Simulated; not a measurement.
# Sc4, PBE: a self-consistent calculation at fixed positions

Program: an electronic-structure code (development build), plane waves with its own PAW datasets. The cell is strained, with displaced atoms. It was generated, and needn't be a real material.

## Input

Lengths are in Å, energies in eV and positions fractional. Keys for the starting density, mixing and convergence are left out.

```yaml
crystal:
  lattice:
    - [5.159708, 2.908051, -0.103697]
    - [-1.66182, 2.807448, -0.037108]
    - [1.695935, 2.758925, 5.422196]
  atoms:
    - { symbol: Sc, position: [0.073613, 0.380722, 0.230418] }
    - { symbol: Sc, position: [0.605261, 0.813835, 0.260932] }
    - { symbol: Sc, position: [0.450639, 0.23599, 0.793089] }
    - { symbol: Sc, position: [0.916507, 0.654266, 0.730488] }
kpoints:
  mp_grid: { grid: [4, 6, 4], shift: [0.5, 0.5, 0.0] }
magnetization:
  spin_polarized: false
scf:
  occupations: { method: fermi_dirac, width: 0.0125 }
  lower_state_search: "off"
hamiltonian:
  pseudopotentials: { kind: paw }
  xc: pbe
basis:
  ecutwfc: 420
```

## Result

- Free energy: -8542.2764 eV per cell, -2135.5691 eV per atom (its zero depends on the PAW datasets)
- Energy extrapolated to zero smearing: -8542.2741 eV per cell
- Valence electrons: 44
- k-points at the start of the run: 48
- Spin: not polarised

Electrons near each atom are the smooth valence density's integral over a sphere (radii in Å: Sc 1.40). The spheres may overlap, only waves up to 11 Å⁻¹ are summed, and the values aren't ionic charges.

| Atom | Electrons |
|---|---|
| Sc 1 | 9.49 |
| Sc 2 | 9.40 |
| Sc 3 | 9.49 |
| Sc 4 | 9.44 |

Long-wave Fourier components of the smooth valence density, as its integral over the cell times exp(-iG·r), in electrons:

| h k l | d, Å | Re | Im |
|---|---|---|---|
| 0 0 1 | 5.489 | 1.84 | -0.30 |
| 1 0 0 | 5.288 | 0.18 | 3.28 |
| 1 0 1 | 5.135 | -2.06 | -3.55 |
| 1 0 -1 | 3.163 | -1.07 | -0.57 |
| 0 1 0 | 3.146 | -5.26 | 0.42 |
| 0 1 1 | 3.107 | 2.31 | -4.15 |
| 1 0 2 | 3.065 | -0.14 | -9.02 |
| 2 0 1 | 2.959 | -18.2 | 2.78 |
| 1 -1 0 | 2.883 | 0.19 | -0.47 |
| 1 1 1 | 2.830 | -12.6 | 4.42 |
| 0 0 2 | 2.744 | -21.9 | 0.96 |
| 2 0 0 | 2.644 | 12.0 | -1.79 |
| 2 0 2 | 2.567 | -11.8 | 3.17 |
| 1 -1 1 | 2.555 | 20.7 | 0.77 |

This state isn't known to be the ground state.
